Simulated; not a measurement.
# Pr2Co2AlC, PBE: a self-consistent calculation at fixed positions

Program: an electronic-structure code (development build), plane waves with its own PAW datasets. The cell is strained, with displaced atoms. It was generated, and needn't be a real material.

## Input

Lengths are in Å, energies in eV and positions fractional. Keys for the starting density, mixing and convergence are left out.

```yaml
crystal:
  lattice:
    - [-2.206716, 3.106312, 4.585421]
    - [4.291216, 0.048139, -0.090344]
    - [2.27801, 3.206795, -4.621615]
  atoms:
    - { symbol: Pr, position: [0.146862, 0.681176, 0.800487] }
    - { symbol: Pr, position: [0.754747, 0.299926, 0.15144] }
    - { symbol: Co, position: [0.279735, 0.993719, 0.266703] }
    - { symbol: Co, position: [0.746921, 0.018098, 0.733374] }
    - { symbol: Al, position: [0.517477, 0.52849, 0.504437] }
    - { symbol: C, position: [0.999971, 0.024789, 0.964092] }
kpoints:
  mp_grid: { grid: [4, 5, 4], shift: [0.0, 0.5, 0.5] }
magnetization:
  spin_polarized: false
scf:
  occupations: { method: fermi_dirac }
  lower_state_search: "off"
hamiltonian:
  pseudopotentials: { kind: paw }
  xc: pbe
basis:
  ecutwfc: 420
```

## Result

- Free energy: -24909.3192 eV per cell, -4151.5532 eV per atom (its zero depends on the PAW datasets)
- Energy extrapolated to zero smearing: -24908.8290 eV per cell
- Valence electrons: 67
- k-points at the start of the run: 40
- Spin: not polarised

Electrons near each atom are the smooth valence density's integral over a sphere (radii in Å: Pr 1.40, Co 1.39, Al 1.40, C 1.06). The spheres may overlap, only waves up to 11 Å⁻¹ are summed, and the values aren't ionic charges.

| Atom | Electrons |
|---|---|
| Pr 1 | 10.40 |
| Pr 2 | 10.36 |
| Co 3 | 16.83 |
| Co 4 | 17.55 |
| Al 5 | 2.08 |
| C 6 | 4.38 |

Long-wave Fourier components of the smooth valence density, as its integral over the cell times exp(-iG·r), in electrons:

| h k l | d, Å | Re | Im |
|---|---|---|---|
| 0 0 1 | 5.215 | 6.76 | 2.11 |
| 1 0 0 | 5.162 | 4.43 | 2.37 |
| 1 0 -1 | 4.555 | 22.4 | -5.27 |
| 1 -1 -1 | 3.944 | 23.6 | -2.29 |
| 0 1 0 | 3.818 | 24.3 | -1.60 |
| 0 1 1 | 3.584 | -10.6 | -2.88 |
| 1 -1 0 | 3.511 | -14.5 | -2.63 |
| 1 0 1 | 3.156 | -11.6 | 7.95 |
| 1 -1 -2 | 2.875 | 8.38 | -0.89 |
| 2 -1 -1 | 2.820 | 4.99 | 3.29 |
| 1 1 0 | 2.762 | 8.75 | 2.31 |
| 1 0 -2 | 2.748 | -10.2 | -0.77 |
| 0 1 -1 | 2.743 | 4.48 | -1.28 |
| 2 0 -1 | 2.725 | -8.41 | -4.00 |

This state isn't known to be the ground state.
